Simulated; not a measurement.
# In2LaZn2, r2SCAN: a self-consistent calculation at fixed positions

Program: an electronic-structure code (development build), plane waves with its own PAW datasets. The cell is a known structure type with other elements put in, then strained and with its atoms displaced. It was generated, and needn't be a real material.

## Input

Lengths are in Å, energies in eV and positions fractional. Keys for the starting density, mixing and convergence are left out.

```yaml
crystal:
  lattice:
    - [0.190577, 4.757754, -0.056283]
    - [4.647399, 0.190577, 0.00109]
    - [2.417589, 2.546388, -5.88168]
  atoms:
    - { symbol: In, position: [0.789126, 0.257543, 0.490011] }
    - { symbol: In, position: [0.269604, 0.737302, 0.4591] }
    - { symbol: La, position: [0.049709, 0.017315, 0.953367] }
    - { symbol: Zn, position: [0.356952, 0.313314, 0.239257] }
    - { symbol: Zn, position: [0.605972, 0.622392, 0.751354] }
kpoints:
  mp_grid: { grid: [4, 4, 3], shift: [0.5, 0.0, 0.0] }
magnetization:
  spin_polarized: false
scf:
  occupations: { method: fermi_dirac, width: 0.0752 }
  lower_state_search: "off"
hamiltonian:
  pseudopotentials: { kind: paw }
  xc: r2scan
basis:
  ecutwfc: 500
```

## Result

- Free energy: -24141.2646 eV per cell, -4828.2529 eV per atom (its zero depends on the PAW datasets)
- Energy extrapolated to zero smearing: -24141.2469 eV per cell
- Valence electrons: 61
- k-points at the start of the run: 24
- Spin: not polarised

Electrons near each atom are the smooth valence density's integral over a sphere (radii in Å: In 1.40, La 1.40, Zn 1.40). The spheres may overlap, only waves up to 11 Å⁻¹ are summed, and the values aren't ionic charges.

| Atom | Electrons |
|---|---|
| In 1 | 11.53 |
| In 2 | 11.50 |
| La 3 | 8.07 |
| Zn 4 | 11.29 |
| Zn 5 | 11.17 |

Long-wave Fourier components of the smooth valence density, as its integral over the cell times exp(-iG·r), in electrons:

| h k l | d, Å | Re | Im |
|---|---|---|---|
| 0 0 1 | 5.853 | -13.2 | -1.14 |
| 1 0 1 | 4.435 | -11.2 | -2.20 |
| 1 0 0 | 4.361 | -6.89 | -3.85 |
| 0 1 0 | 4.313 | -6.00 | -2.98 |
| 0 1 1 | 4.308 | -7.16 | -2.16 |
| 1 1 1 | 3.459 | 4.86 | 5.58 |
| 1 -1 0 | 3.189 | 5.54 | 0.88 |
| 1 0 2 | 3.050 | 18.7 | 3.56 |
| 1 1 2 | 2.999 | 22.1 | 4.41 |
| 0 1 -1 | 2.988 | 16.4 | 0.89 |
| 0 1 2 | 2.982 | 7.93 | 2.70 |
| 1 0 -1 | 2.979 | 15.0 | -1.37 |
| 1 1 0 | 2.957 | 15.2 | -5.00 |
| 0 0 2 | 2.926 | 0.21 | 5.64 |

This state isn't known to be the ground state.
